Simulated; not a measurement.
# Hg2P2O8Li2, r2SCAN: a self-consistent calculation at fixed positions

Program: an electronic-structure code (development build), plane waves with its own PAW datasets. The cell is strained, with displaced atoms. It was generated, and needn't be a real material.

## Input

Lengths are in Å, energies in eV and positions fractional. Keys for the starting density, mixing and convergence are left out.

```yaml
crystal:
  lattice:
    - [4.536293, -0.184644, 0.085169]
    - [-0.184644, 4.890738, 0.023958]
    - [0.149243, 0.041981, 8.37974]
  atoms:
    - { symbol: Hg, position: [0.512474, 0.002167, 0.152091] }
    - { symbol: Hg, position: [0.007543, 0.498974, 0.833861] }
    - { symbol: P, position: [0.966848, 0.488463, 0.272959] }
    - { symbol: P, position: [0.512222, 0.929889, 0.739066] }
    - { symbol: O, position: [0.164496, 0.350792, 0.156761] }
    - { symbol: O, position: [0.317045, 0.814545, 0.869551] }
    - { symbol: O, position: [0.790764, 0.697777, 0.14399] }
    - { symbol: O, position: [0.665659, 0.158252, 0.856645] }
    - { symbol: O, position: [0.196965, 0.698446, 0.36675] }
    - { symbol: O, position: [0.7101, 0.810814, 0.620595] }
    - { symbol: O, position: [0.768694, 0.294409, 0.376681] }
    - { symbol: O, position: [0.296705, 0.176078, 0.657327] }
    - { symbol: Li, position: [0.543899, 0.518034, 0.510316] }
    - { symbol: Li, position: [0.011661, 0.003582, 0.506931] }
kpoints:
  mp_grid: { grid: [4, 4, 2], shift: [0.5, 0.0, 0.5] }
magnetization:
  spin_polarized: false
scf:
  occupations: { method: fermi_dirac }
  lower_state_search: "off"
hamiltonian:
  pseudopotentials: { kind: paw }
  xc: r2scan
total_charge: 1
basis:
  ecutwfc: 500
```

## Result

- Free energy: -34140.2651 eV per cell, -2438.5904 eV per atom (its zero depends on the PAW datasets)
- Energy extrapolated to zero smearing: -34140.1473 eV per cell
- Valence electrons: 103
- k-points at the start of the run: 16
- Spin: not polarised

Electrons near each atom are the smooth valence density's integral over a sphere (radii in Å: Hg 1.40, P 1.39, O 0.95, Li 1.40). The spheres may overlap, only waves up to 11 Å⁻¹ are summed, and the values aren't ionic charges.

| Atom | Electrons |
|---|---|
| Hg 1 | 18.30 |
| Hg 2 | 18.40 |
| P 3 | 8.82 |
| P 4 | 9.18 |
| O 5 | 5.85 |
| O 6 | 5.96 |
| O 7 | 5.67 |
| O 8 | 5.73 |
| O 9 | 5.73 |
| O 10 | 5.97 |
| O 11 | 5.90 |
| O 12 | 5.63 |
| Li 13 | 3.41 |
| Li 14 | 3.36 |

Long-wave Fourier components of the smooth valence density, as its integral over the cell times exp(-iG·r), in electrons:

| h k l | d, Å | Re | Im |
|---|---|---|---|
| 0 0 1 | 8.375 | 12.7 | 1.00 |
| 0 1 0 | 4.879 | 1.10 | 2.16 |
| 1 0 0 | 4.524 | -1.19 | 2.30 |
| 0 1 1 | 4.238 | 0.86 | -7.48 |
| 0 1 -1 | 4.194 | 1.44 | 7.86 |
| 0 0 2 | 4.188 | -20.4 | -0.42 |
| 1 0 1 | 4.044 | 0.75 | 8.41 |
| 1 0 -1 | 3.920 | -4.51 | -11.0 |
| 1 -1 0 | 3.455 | -33.0 | 2.72 |
| 1 -1 1 | 3.217 | -17.7 | 2.99 |
| 0 1 2 | 3.197 | 3.33 | -20.4 |
| 1 1 0 | 3.194 | -30.7 | 1.51 |
| 1 -1 -1 | 3.172 | -18.9 | 2.17 |
| 0 1 -2 | 3.159 | 1.27 | 24.3 |

This state isn't known to be the ground state.
